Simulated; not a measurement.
# Tl4Zr2S6, PBE with spin-orbit coupling: a self-consistent calculation at fixed positions

Program: an electronic-structure code (development build), plane waves with its own PAW datasets. The cell is strained, with displaced atoms. It was generated, and needn't be a real material.

## Input

Lengths are in Å, energies in eV and positions fractional. Keys for the starting density, mixing and convergence are left out.

```yaml
crystal:
  lattice:
    - [8.006606, -0.006571, 0.013758]
    - [-0.003125, 3.815618, -0.001907]
    - [-1.334583, -0.004049, 10.267456]
  atoms:
    - { symbol: Tl, position: [0.0591, 0.234468, 0.657396] }
    - { symbol: Tl, position: [0.931235, 0.735553, 0.343162] }
    - { symbol: Tl, position: [0.75552, 0.255238, 0.001129] }
    - { symbol: Tl, position: [0.248965, 0.753342, 0.996742] }
    - { symbol: Zr, position: [0.408091, 0.234295, 0.338528] }
    - { symbol: Zr, position: [0.585611, 0.748938, 0.664927] }
    - { symbol: S, position: [0.144565, 0.238575, 0.194417] }
    - { symbol: S, position: [0.860571, 0.737194, 0.80542] }
    - { symbol: S, position: [0.462535, 0.285096, 0.787275] }
    - { symbol: S, position: [0.544156, 0.72931, 0.209054] }
    - { symbol: S, position: [0.677544, 0.253624, 0.512224] }
    - { symbol: S, position: [0.31304, 0.752741, 0.489565] }
kpoints:
  mp_grid: { grid: [3, 5, 2], shift: [0.0, 0.5, 0.5] }
magnetization:
  noncollinear: true
  spin_orbit: true
scf:
  occupations: { method: fermi_dirac }
hamiltonian:
  pseudopotentials: { kind: paw_fr }
  xc: pbe
basis:
  ecutwfc: 420
```

## Result

- Free energy: -59713.1280 eV per cell, -4976.0940 eV per atom (its zero depends on the PAW datasets)
- Energy extrapolated to zero smearing: -59713.1274 eV per cell
- Valence electrons: 112
- k-points at the start of the run: 15
- Spin: spinor wavefunctions, with every site's spin moment under 0.01 μB

Electrons near each atom are the smooth valence density's integral over a sphere (radii in Å: Tl 1.40, Zr 1.40, S 1.32). The spheres may overlap, only waves up to 11 Å⁻¹ are summed, and the values aren't ionic charges.

| Atom | Electrons |
|---|---|
| Tl 1 | 11.15 |
| Tl 2 | 11.15 |
| Tl 3 | 11.17 |
| Tl 4 | 11.17 |
| Zr 5 | 9.94 |
| Zr 6 | 9.97 |
| S 7 | 5.32 |
| S 8 | 5.31 |
| S 9 | 5.35 |
| S 10 | 5.29 |
| S 11 | 5.39 |
| S 12 | 5.39 |

Long-wave Fourier components of the smooth valence density, as the integral over the cell of the density times exp(-iG·r), in electrons:

| h k l | d, Å | Re | Im |
|---|---|---|---|
| 0 0 1 | 10.270 | -5.21 | 0.40 |
| 1 0 0 | 7.942 | -4.12 | 0.27 |
| 1 0 -1 | 6.709 | 9.22 | 0.11 |
| 1 0 1 | 5.928 | -5.00 | 0.06 |
| 0 0 2 | 5.135 | -2.11 | 0.16 |
| 1 0 -2 | 4.586 | 0.39 | -0.54 |
| 1 0 2 | 4.082 | -0.90 | -0.26 |
| 2 0 0 | 3.971 | 1.19 | 0.94 |
| 2 0 -1 | 3.873 | -33.0 | -1.38 |
| 0 1 0 | 3.816 | -0.73 | 0.10 |
| 0 1 -1 | 3.578 | -2.76 | 0.35 |
| 0 1 1 | 3.576 | 1.29 | 0.00 |
| 2 0 1 | 3.555 | -8.94 | 1.33 |
| 1 -1 0 | 3.442 | -1.14 | -1.53 |

This state isn't known to be the ground state.
